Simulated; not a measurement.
# Al4Tb2Ge2Ni, PBE: a self-consistent calculation at fixed positions

Program: an electronic-structure code (development build), plane waves with its own PAW datasets. The cell is strained, with displaced atoms. It was generated, and needn't be a real material.

## Input

Lengths are in Å, energies in eV and positions fractional. Keys for the starting density, mixing and convergence are left out.

```yaml
crystal:
  lattice:
    - [0.002723, 4.287832, -0.011016]
    - [4.232091, 0.002723, -0.057328]
    - [2.251512, 2.171047, -9.990798]
  atoms:
    - { symbol: Al, position: [0.060887, 0.547068, 0.865805] }
    - { symbol: Al, position: [0.576181, 0.101778, 0.870126] }
    - { symbol: Al, position: [0.978068, 0.427015, 0.115855] }
    - { symbol: Al, position: [0.439936, 0.941323, 0.117192] }
    - { symbol: Tb, position: [0.160046, 0.1717, 0.633427] }
    - { symbol: Tb, position: [0.819123, 0.811714, 0.375971] }
    - { symbol: Ge, position: [0.34815, 0.326753, 0.336206] }
    - { symbol: Ge, position: [0.625415, 0.634978, 0.676756] }
    - { symbol: Ni, position: [0.961609, 0.061894, 0.991248] }
kpoints:
  mp_grid: { grid: [4, 5, 2], shift: [0.5, 0.5, 0.5] }
magnetization:
  spin_polarized: false
scf:
  occupations: { method: fermi_dirac }
  lower_state_search: "off"
hamiltonian:
  pseudopotentials: { kind: paw }
  xc: pbe
basis:
  ecutwfc: 420
```

## Result

- Free energy: -36461.5353 eV per cell, -4051.2817 eV per atom (its zero depends on the PAW datasets)
- Energy extrapolated to zero smearing: -36460.6910 eV per cell
- Valence electrons: 96
- k-points at the start of the run: 20
- Spin: not polarised

Electrons near each atom are the smooth valence density's integral over a sphere (radii in Å: Al 1.40, Tb 1.40, Ge 1.40, Ni 1.38). The spheres may overlap, only waves up to 11 Å⁻¹ are summed, and the values aren't ionic charges.

| Atom | Electrons |
|---|---|
| Al 1 | 2.32 |
| Al 2 | 2.27 |
| Al 3 | 2.15 |
| Al 4 | 2.13 |
| Tb 5 | 16.91 |
| Tb 6 | 16.87 |
| Ge 7 | 12.91 |
| Ge 8 | 13.02 |
| Ni 9 | 18.18 |

Long-wave Fourier components of the smooth valence density, as its integral over the cell times exp(-iG·r), in electrons:

| h k l | d, Å | Re | Im |
|---|---|---|---|
| 0 0 1 | 9.954 | -12.8 | 2.58 |
| 0 0 2 | 4.977 | 1.80 | 2.94 |
| 1 0 1 | 4.196 | 15.2 | 4.43 |
| 1 0 0 | 4.187 | 14.3 | 3.24 |
| 0 1 1 | 4.161 | 14.9 | -6.27 |
| 0 1 0 | 4.116 | 13.5 | -7.32 |
| 0 1 2 | 3.612 | 11.5 | -3.31 |
| 1 0 2 | 3.610 | 11.0 | 5.01 |
| 1 0 -1 | 3.593 | 10.2 | 2.83 |
| 0 1 -1 | 3.525 | 9.20 | -5.11 |
| 0 0 3 | 3.318 | 51.5 | -2.11 |
| 1 1 1 | 3.013 | 53.3 | 3.95 |
| 1 -1 0 | 3.010 | 51.5 | 7.85 |
| 0 1 3 | 2.939 | 24.4 | -3.71 |

This state isn't known to be the ground state.
